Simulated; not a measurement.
# Te8Au2Ag2, PBE: a self-consistent calculation at fixed positions

Program: an electronic-structure code (development build), plane waves with its own PAW datasets. The cell is strained, with displaced atoms. It was generated, and needn't be a real material.

## Input

Lengths are in Å, energies in eV and positions fractional. Keys for the starting density, mixing and convergence are left out.

```yaml
crystal:
  lattice:
    - [-3.008715, -0.002321, 8.117343]
    - [0.008406, 4.408045, 0.001864]
    - [-8.73892, -0.016775, 0.006563]
  atoms:
    - { symbol: Te, position: [0.026314, 0.026952, 0.696251] }
    - { symbol: Te, position: [0.489181, 0.007816, 0.801704] }
    - { symbol: Te, position: [0.001662, 0.01278, 0.300332] }
    - { symbol: Te, position: [0.503371, 0.003748, 0.194306] }
    - { symbol: Au, position: [0.020635, 0.91573, 0.985865] }
    - { symbol: Au, position: [0.48788, 0.065633, 0.497146] }
    - { symbol: Ag, position: [0.234121, 0.387153, 0.247596] }
    - { symbol: Ag, position: [0.738496, 0.51477, 0.786325] }
    - { symbol: Te, position: [0.246603, 0.505553, 0.949739] }
    - { symbol: Te, position: [0.25973, 0.417635, 0.539819] }
    - { symbol: Te, position: [0.795581, 0.603567, 0.03217] }
    - { symbol: Te, position: [0.748097, 0.563602, 0.490391] }
kpoints:
  mp_grid: { grid: [3, 4, 3], shift: [0.0, 0.5, 0.0] }
magnetization:
  spin_polarized: false
scf:
  occupations: { method: fermi_dirac }
  lower_state_search: "off"
hamiltonian:
  pseudopotentials: { kind: paw }
  xc: pbe
basis:
  ecutwfc: 420
```

## Result

- Free energy: -97315.9791 eV per cell, -8109.6649 eV per atom (its zero depends on the PAW datasets)
- Energy extrapolated to zero smearing: -97315.9031 eV per cell
- Valence electrons: 204
- k-points at the start of the run: 18
- Spin: not polarised

Electrons near each atom are the smooth valence density's integral over a sphere (radii in Å: Te 1.40, Au 1.40, Ag 1.40). The spheres may overlap, only waves up to 11 Å⁻¹ are summed, and the values aren't ionic charges.

| Atom | Electrons |
|---|---|
| Te 1 | 14.17 |
| Te 2 | 14.06 |
| Te 3 | 14.12 |
| Te 4 | 14.08 |
| Au 5 | 18.25 |
| Au 6 | 18.02 |
| Ag 7 | 18.28 |
| Ag 8 | 18.29 |
| Te 9 | 14.14 |
| Te 10 | 14.27 |
| Te 11 | 14.41 |
| Te 12 | 14.04 |

Long-wave Fourier components of the smooth valence density, as its integral over the cell times exp(-iG·r), in electrons:

| h k l | d, Å | Re | Im |
|---|---|---|---|
| 0 0 1 | 8.192 | 3.98 | 5.11 |
| 1 0 0 | 8.115 | 3.58 | -7.34 |
| 1 0 1 | 7.141 | 1.34 | 0.40 |
| 1 0 -1 | 4.965 | 37.2 | 4.81 |
| 0 1 0 | 4.408 | 4.21 | -4.51 |
| 1 0 2 | 4.310 | -1.46 | 3.81 |
| 2 0 1 | 4.276 | 0.52 | -3.49 |
| 0 0 2 | 4.096 | 5.24 | 6.47 |
| 2 0 0 | 4.058 | -0.25 | -2.62 |
| 0 1 -1 | 3.888 | 3.86 | 27.4 |
| 0 1 1 | 3.875 | -11.2 | 15.6 |
| 1 1 0 | 3.875 | -29.9 | 5.35 |
| 1 -1 0 | 3.872 | 23.5 | -18.3 |
| 1 -1 1 | 3.755 | 22.0 | -8.63 |

This state isn't known to be the ground state.
